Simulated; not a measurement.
# Bi4Pd2O8, r2SCAN: a self-consistent calculation at fixed positions

Program: an electronic-structure code (development build), plane waves with its own PAW datasets. The cell is a slab in vacuum. It was generated, and needn't be a real material.

## Input

Lengths are in Å, energies in eV and positions fractional. Keys for the starting density, mixing and convergence are left out.

```yaml
crystal:
  lattice:
    - [5.931672, 0.0, 0.0]
    - [2.972124, 6.158838, 0.0]
    - [0.0, 0.0, 21.21970915]
  atoms:
    - { symbol: Bi, position: [0.169208, 0.859924, 0.432366] }
    - { symbol: Bi, position: [0.861328, 0.503656, 0.53723775] }
    - { symbol: Bi, position: [0.536962, 0.145872, 0.43605953] }
    - { symbol: Bi, position: [0.346012, 0.500533, 0.62071351] }
    - { symbol: Pd, position: [0.767013, 0.006214, 0.57871286] }
    - { symbol: Pd, position: [0.272954, 0.996471, 0.57894294] }
    - { symbol: O, position: [0.212099, 0.105119, 0.37957323] }
    - { symbol: O, position: [0.899663, 0.691584, 0.6117481] }
    - { symbol: O, position: [0.803641, 0.889816, 0.49093263] }
    - { symbol: O, position: [0.600441, 0.312939, 0.5453691] }
    - { symbol: O, position: [0.410332, 0.687691, 0.54728559] }
    - { symbol: O, position: [0.818092, 0.88338, 0.3792865] }
    - { symbol: O, position: [0.095007, 0.305361, 0.61269371] }
    - { symbol: O, position: [0.196186, 0.123944, 0.48983276] }
kpoints:
  mp_grid: { grid: [4, 3, 1], shift: [0.0, 0.0, 0.0] }
magnetization:
  spin_polarized: false
scf:
  occupations: { method: fermi_dirac }
hamiltonian:
  pseudopotentials: { kind: paw }
  xc: r2scan
basis:
  ecutwfc: 500
efield:
  axis: 3
  dipole_correction: true
```

## Result

- Free energy: -68151.3335 eV per cell, -4867.9524 eV per atom (its zero depends on the PAW datasets)
- Energy extrapolated to zero smearing: -68151.2786 eV per cell
- Valence electrons: 144
- k-points at the start of the run: 7
- Spin: not polarised

Electrons near each atom are the smooth valence density's integral over a sphere (radii in Å: Bi 1.40, Pd 1.40, O 0.95). The spheres may overlap, only waves up to 11 Å⁻¹ are summed, and the values aren't ionic charges.

| Atom | Electrons |
|---|---|
| Bi 1 | 12.71 |
| Bi 2 | 12.72 |
| Bi 3 | 12.71 |
| Bi 4 | 12.71 |
| Pd 5 | 17.42 |
| Pd 6 | 17.40 |
| O 7 | 5.53 |
| O 8 | 5.64 |
| O 9 | 5.65 |
| O 10 | 5.66 |
| O 11 | 5.66 |
| O 12 | 5.51 |
| O 13 | 5.63 |
| O 14 | 5.60 |

Long-wave Fourier components of the smooth valence density, as its integral over the cell times exp(-iG·r), in electrons:

| h k l | d, Å | Re | Im |
|---|---|---|---|
| 0 0 1 | 21.220 | -125 | 20.8 |
| 0 0 2 | 10.610 | 75.1 | -33.5 |
| 0 0 3 | 7.073 | -17.8 | 34.5 |
| 0 1 0 | 6.159 | 31.6 | -0.30 |
| 0 1 1 | 5.915 | -28.3 | -12.2 |
| 0 1 -1 | 5.915 | -28.9 | 13.0 |
| 1 1 0 | 5.346 | -2.42 | 9.05 |
| 1 0 0 | 5.342 | 2.10 | -7.94 |
| 0 1 2 | 5.327 | 19.8 | 16.8 |
| 0 1 -2 | 5.327 | 20.4 | -18.3 |
| 0 0 4 | 5.305 | -25.3 | -25.6 |
| 1 1 1 | 5.184 | 0.92 | -6.20 |
| 1 1 -1 | 5.184 | 2.48 | -5.83 |
| 1 0 1 | 5.181 | -0.30 | 4.33 |

This state isn't known to be the ground state.
